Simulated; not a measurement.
# H4Ti2Fe2, a composed functional +U: a self-consistent calculation at fixed positions

Program: an electronic-structure code (development build), plane waves with its own PAW datasets. The cell matches entry 1525207 of the Crystallography Open Database, at 1.027 times its volume per atom.

## Input

Lengths are in Å, energies in eV and positions fractional. Keys for the starting density, mixing and convergence are left out.

```yaml
crystal:
  lattice:
    - [4.750248, 0.0, 0.0]
    - [-0.581663, 4.703321, 0.0]
    - [0.0, 0.0, 2.86044]
  atoms:
    - { symbol: H, position: [0.0, 0.0, 0.0] }
    - { symbol: Ti, position: [0.274, 0.231, 0.5] }
    - { symbol: Ti, position: [0.726, 0.769, 0.5] }
    - { symbol: H, position: [0.5, 0.0, 0.0] }
    - { symbol: H, position: [0.0, 0.5, 0.5] }
    - { symbol: H, position: [0.5, 0.5, 0.0] }
    - { symbol: Fe, position: [0.2, 0.736, 0.0] }
    - { symbol: Fe, position: [0.8, 0.264, 0.0] }
kpoints:
  mp_grid: { grid: [4, 4, 6], shift: [0.5, 0.5, 0.0] }
magnetization:
  spin_polarized: false
scf:
  occupations: { method: gaussian, width: 0.2825 }
  lower_state_search: "off"
hamiltonian:
  pseudopotentials: { kind: paw }
  xc: { exchange: r2scan, correlation: pbe }
  hubbard:
    projectors: all-electron-ortho-atomic
    sites:
      - { species: Fe, l: d, u: 5.33, j: 0.62 }
      - { species: Ti, l: d, u: 4.65, j: 0.68 }
basis:
  ecutwfc: 500
```

## Result

- Free energy: -14028.1788 eV per cell, -1753.5224 eV per atom (its zero depends on the PAW datasets)
- Energy extrapolated to zero smearing: -14028.1036 eV per cell
- Valence electrons: 60
- k-points at the start of the run: 32
- Spin: not polarised

Electrons near each atom are the smooth valence density's integral over a sphere (radii in Å: H 0.66, Ti 1.40, Fe 1.40). The spheres may overlap, only waves up to 11 Å⁻¹ are summed, and the values aren't ionic charges.

| Atom | Electrons |
|---|---|
| H 1 | 0.80 |
| Ti 2 | 10.99 |
| Ti 3 | 10.99 |
| H 4 | 0.74 |
| H 5 | 0.70 |
| H 6 | 0.73 |
| Fe 7 | 16.08 |
| Fe 8 | 16.08 |

Eigenvalues of the Hubbard occupation matrices (for one spin):

- Ti 2 3d: 0.12 0.12 0.17 0.50 0.56
- Ti 3 3d: 0.12 0.12 0.17 0.50 0.56
- Fe 7 3d: 0.21 0.57 0.88 0.92 0.93
- Fe 8 3d: 0.21 0.57 0.88 0.92 0.93

Long-wave Fourier components of the smooth valence density, as its integral over the cell times exp(-iG·r), in electrons:

| h k l | d, Å | Re | Im |
|---|---|---|---|
| 1 0 0 | 4.714 | 5.74 | 0.00 |
| 0 1 0 | 4.703 | -0.18 | 0.00 |
| 1 -1 0 | 3.555 | -8.70 | 0.00 |
| 1 1 0 | 3.142 | 6.69 | 0.00 |
| 0 0 1 | 2.860 | 9.57 | 0.00 |
| 1 0 1 | 2.446 | 6.90 | 0.00 |
| 1 0 -1 | 2.446 | 6.90 | 0.00 |
| 0 1 1 | 2.444 | -2.08 | 0.00 |
| 0 1 -1 | 2.444 | -2.08 | 0.00 |
| 2 0 0 | 2.357 | -24.9 | 0.00 |
| 0 2 0 | 2.352 | -28.5 | 0.00 |
| 1 -1 1 | 2.229 | -27.5 | 0.00 |
| 1 -1 -1 | 2.229 | -27.5 | 0.00 |
| 2 -1 0 | 2.219 | -14.1 | 0.00 |

This state isn't known to be the ground state.
